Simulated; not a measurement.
# Cu4Te6Hf2, r2SCAN: a self-consistent calculation at fixed positions

Program: an electronic-structure code (development build), plane waves with its own PAW datasets. The cell is strained, with displaced atoms. It was generated, and needn't be a real material.

## Input

Lengths are in Å, energies in eV and positions fractional. Keys for the starting density, mixing and convergence are left out.

```yaml
crystal:
  lattice:
    - [-0.003435, 3.991221, 0.007636]
    - [10.042484, -2.004164, 0.013645]
    - [0.88228, -0.014248, -7.08223]
  atoms:
    - { symbol: Cu, position: [0.949827, 0.926238, 0.205727] }
    - { symbol: Cu, position: [0.008416, 0.108938, 0.860771] }
    - { symbol: Te, position: [0.441039, 0.843096, 0.318231] }
    - { symbol: Te, position: [0.55686, 0.157994, 0.592711] }
    - { symbol: Te, position: [0.25049, 0.479641, 0.754165] }
    - { symbol: Te, position: [0.739392, 0.519221, 0.246559] }
    - { symbol: Cu, position: [0.265711, 0.548157, 0.423264] }
    - { symbol: Cu, position: [0.710944, 0.428371, 0.535879] }
    - { symbol: Te, position: [0.92887, 0.843112, 0.788251] }
    - { symbol: Te, position: [0.050131, 0.150997, 0.223431] }
    - { symbol: Hf, position: [0.45766, 0.730375, 0.036915] }
    - { symbol: Hf, position: [0.645166, 0.289063, 0.981713] }
kpoints:
  mp_grid: { grid: [5, 2, 3], shift: [0.5, 0.0, 0.0] }
magnetization:
  spin_polarized: false
scf:
  occupations: { method: fermi_dirac }
  lower_state_search: "off"
hamiltonian:
  pseudopotentials: { kind: paw }
  xc: r2scan
basis:
  ecutwfc: 500
```

## Result

- Free energy: -99961.2064 eV per cell, -8330.1005 eV per atom (its zero depends on the PAW datasets)
- Energy extrapolated to zero smearing: -99961.1918 eV per cell
- Valence electrons: 224
- k-points at the start of the run: 16
- Spin: not polarised

Electrons near each atom are the smooth valence density's integral over a sphere (radii in Å: Cu 1.40, Te 1.40, Hf 1.40). The spheres may overlap, only waves up to 11 Å⁻¹ are summed, and the values aren't ionic charges.

| Atom | Electrons |
|---|---|
| Cu 1 | 19.29 |
| Cu 2 | 18.46 |
| Te 3 | 14.66 |
| Te 4 | 14.12 |
| Te 5 | 14.31 |
| Te 6 | 14.57 |
| Cu 7 | 19.06 |
| Cu 8 | 19.10 |
| Te 9 | 14.23 |
| Te 10 | 14.34 |
| Hf 11 | 24.11 |
| Hf 12 | 23.73 |

Long-wave Fourier components of the smooth valence density, as the integral over the cell of the density times exp(-iG·r), in electrons:

| h k l | d, Å | Re | Im |
|---|---|---|---|
| 0 1 0 | 9.966 | -8.68 | -5.22 |
| 0 0 1 | 7.084 | 18.3 | -15.8 |
| 0 1 1 | 6.138 | 54.5 | 0.00 |
| 0 1 -1 | 5.468 | 2.27 | 7.09 |
| 0 2 0 | 4.983 | 3.20 | 5.52 |
| 0 2 1 | 4.332 | -46.6 | -8.56 |
| 1 -1 0 | 3.914 | 11.3 | 12.2 |
| 1 0 0 | 3.913 | -6.78 | 15.6 |
| 0 2 -1 | 3.860 | -52.6 | 6.36 |
| 0 0 2 | 3.542 | -1.38 | 8.67 |
| 0 1 2 | 3.474 | -35.4 | -19.5 |
| 1 -1 -1 | 3.467 | 11.4 | 14.7 |
| 1 0 1 | 3.454 | 5.82 | 12.9 |
| 1 -2 0 | 3.423 | 64.5 | -2.60 |

This state isn't known to be the ground state.
